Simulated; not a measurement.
# CRh2Si2Sm, PBE: a self-consistent calculation at fixed positions

Program: an electronic-structure code (development build), plane waves with its own PAW datasets. The cell is a known structure type with other elements put in, at an estimated volume. It was generated, and needn't be a real material.

## Input

Lengths are in Å, energies in eV and positions fractional. Keys for the starting density, mixing and convergence are left out.

```yaml
crystal:
  lattice:
    - [0.0, 4.0420406, 0.0]
    - [4.0420406, 0.0, 0.0]
    - [2.0210208, 2.0210208, -5.35152331]
  atoms:
    - { symbol: C, position: [0.0, 0.0, 0.0] }
    - { symbol: Rh, position: [0.75, 0.25, 0.5] }
    - { symbol: Rh, position: [0.25, 0.75, 0.5] }
    - { symbol: Si, position: [0.14772, 0.14772, 0.70456] }
    - { symbol: Si, position: [0.85228, 0.85228, 0.29544] }
    - { symbol: Sm, position: [0.5, 0.5, 0.0] }
kpoints:
  mp_grid: { grid: [5, 5, 4], shift: [0.5, 0.5, 0.0] }
magnetization:
  spin_polarized: true
scf:
  occupations: { method: fermi_dirac, width: 0.0407 }
hamiltonian:
  pseudopotentials: { kind: paw }
  xc: pbe
basis:
  ecutwfc: 420
```

## Result

- Free energy: -22575.5296 eV per cell, -3762.5883 eV per atom (its zero depends on the PAW datasets)
- Energy extrapolated to zero smearing: -22575.5049 eV per cell
- Valence electrons: 62
- k-points at the start of the run: 33
- Spin: collinear
- Total spin moment of the cell: about 5.7 μB

Electrons near each atom are the smooth valence density's integral over a sphere (radii in Å: C 1.06, Rh 1.40, Si 1.40, Sm 1.40). The spheres may overlap, only waves up to 11 Å⁻¹ are summed, and the values aren't ionic charges. The spin moments are the program's own, from other spheres that don't overlap.

| Atom | Electrons | Spin moment, μB |
|---|---|---|
| C 1 | 4.39 | -0.02 |
| Rh 2 | 16.79 | -0.01 |
| Rh 3 | 16.79 | -0.01 |
| Si 4 | 5.08 | 0.00 |
| Si 5 | 5.08 | 0.00 |
| Sm 6 | 13.72 | 5.50 |

Long-wave Fourier components of the smooth valence density, as its integral over the cell times exp(-iG·r), in electrons:

| h k l | d, Å | Re | Im |
|---|---|---|---|
| 0 0 1 | 5.351 | -14.4 | 0.00 |
| 0 1 0 | 3.781 | -5.36 | 0.00 |
| 0 1 1 | 3.781 | -5.36 | 0.00 |
| 1 0 0 | 3.781 | -5.36 | 0.00 |
| 1 0 1 | 3.781 | -5.36 | 0.00 |
| 1 1 1 | 2.858 | -7.92 | 0.00 |
| 1 -1 0 | 2.858 | -7.92 | 0.00 |
| 0 0 2 | 2.676 | 27.9 | 0.00 |
| 0 1 2 | 2.675 | -6.94 | 0.00 |
| 0 1 -1 | 2.675 | -6.94 | 0.00 |
| 1 0 2 | 2.675 | -6.94 | 0.00 |
| 1 0 -1 | 2.675 | -6.94 | 0.00 |
| 1 1 0 | 2.521 | 27.1 | 0.00 |
| 1 1 2 | 2.521 | 27.1 | 0.00 |

This state isn't known to be the ground state. An open f shell has many self-consistent states, and a run often ends in a higher one.
